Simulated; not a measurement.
# Be2KNaF8Pb, BLYP: a self-consistent calculation at fixed positions

Program: an electronic-structure code (development build), plane waves with its own PAW datasets. The cell is a crystal's, with a point defect. It was generated, and needn't be a real material.

## Input

Lengths are in Å, energies in eV and positions fractional. Keys for the starting density, mixing and convergence are left out.

```yaml
crystal:
  lattice:
    - [5.37347, -3.3e-05, 0.000242]
    - [-2.686763, 4.65434, 0.000438]
    - [-2.686441, 1.552263, 6.731114]
  atoms:
    - { symbol: Be, position: [0.414893, 0.61408, 0.213315] }
    - { symbol: Be, position: [0.597661, 0.411325, 0.781607] }
    - { symbol: K, position: [0.202086, 0.796706, 0.614759] }
    - { symbol: Na, position: [0.773486, 0.201732, 0.386067] }
    - { symbol: F, position: [0.329498, 0.663267, 0.987535] }
    - { symbol: F, position: [0.672255, 0.340837, 0.011841] }
    - { symbol: Pb, position: [0.993048, 0.978255, 0.99853] }
    - { symbol: F, position: [0.275166, 0.711636, 0.281673] }
    - { symbol: F, position: [0.272642, 0.269546, 0.296] }
    - { symbol: F, position: [0.738164, 0.712692, 0.295391] }
    - { symbol: F, position: [0.729701, 0.294274, 0.698221] }
    - { symbol: F, position: [0.269655, 0.276924, 0.709317] }
    - { symbol: F, position: [0.723071, 0.730473, 0.704323] }
kpoints:
  mp_grid: { grid: [4, 4, 3], shift: [0.0, 0.0, 0.0] }
magnetization:
  spin_polarized: false
scf:
  occupations: { method: fermi_dirac }
  lower_state_search: "off"
hamiltonian:
  pseudopotentials: { kind: paw }
  xc: blyp
basis:
  ecutwfc: 420
```

## Result

- Free energy: -21656.6109 eV per cell, -1665.8931 eV per atom (its zero depends on the PAW datasets)
- Energy extrapolated to zero smearing: -21656.6109 eV per cell
- Valence electrons: 92
- k-points at the start of the run: 26
- Spin: not polarised

Electrons near each atom are the smooth valence density's integral over a sphere (radii in Å: Be 1.31, K 1.40, Na 1.40, F 0.96, Pb 1.40). The spheres may overlap, only waves up to 11 Å⁻¹ are summed, and the values aren't ionic charges.

| Atom | Electrons |
|---|---|
| Be 1 | 7.19 |
| Be 2 | 6.83 |
| K 3 | 7.87 |
| Na 4 | 8.13 |
| F 5 | 6.77 |
| F 6 | 6.75 |
| Pb 7 | 11.66 |
| F 8 | 6.82 |
| F 9 | 6.76 |
| F 10 | 6.79 |
| F 11 | 6.78 |
| F 12 | 6.79 |
| F 13 | 6.80 |

Long-wave Fourier components of the smooth valence density, as its integral over the cell times exp(-iG·r), in electrons:

| h k l | d, Å | Re | Im |
|---|---|---|---|
| 0 0 1 | 6.731 | 2.98 | -0.28 |
| 0 1 0 | 4.535 | -1.67 | 0.70 |
| 1 0 0 | 4.535 | 0.32 | 1.60 |
| 1 -1 -1 | 4.535 | 0.34 | -1.33 |
| 0 1 1 | 4.227 | 4.59 | 2.72 |
| 1 -1 0 | 4.226 | 5.51 | -1.90 |
| 1 0 -1 | 4.226 | 5.56 | -1.77 |
| 1 0 1 | 3.422 | -1.14 | -1.32 |
| 1 -1 -2 | 3.422 | -1.29 | -0.71 |
| 0 1 -1 | 3.421 | -2.01 | 2.82 |
| 0 0 2 | 3.365 | -9.54 | 0.51 |
| 0 1 2 | 3.051 | 13.4 | 1.13 |
| 1 -1 1 | 3.050 | 13.1 | 1.19 |
| 1 0 -2 | 3.050 | 11.5 | 1.56 |

This state isn't known to be the ground state.
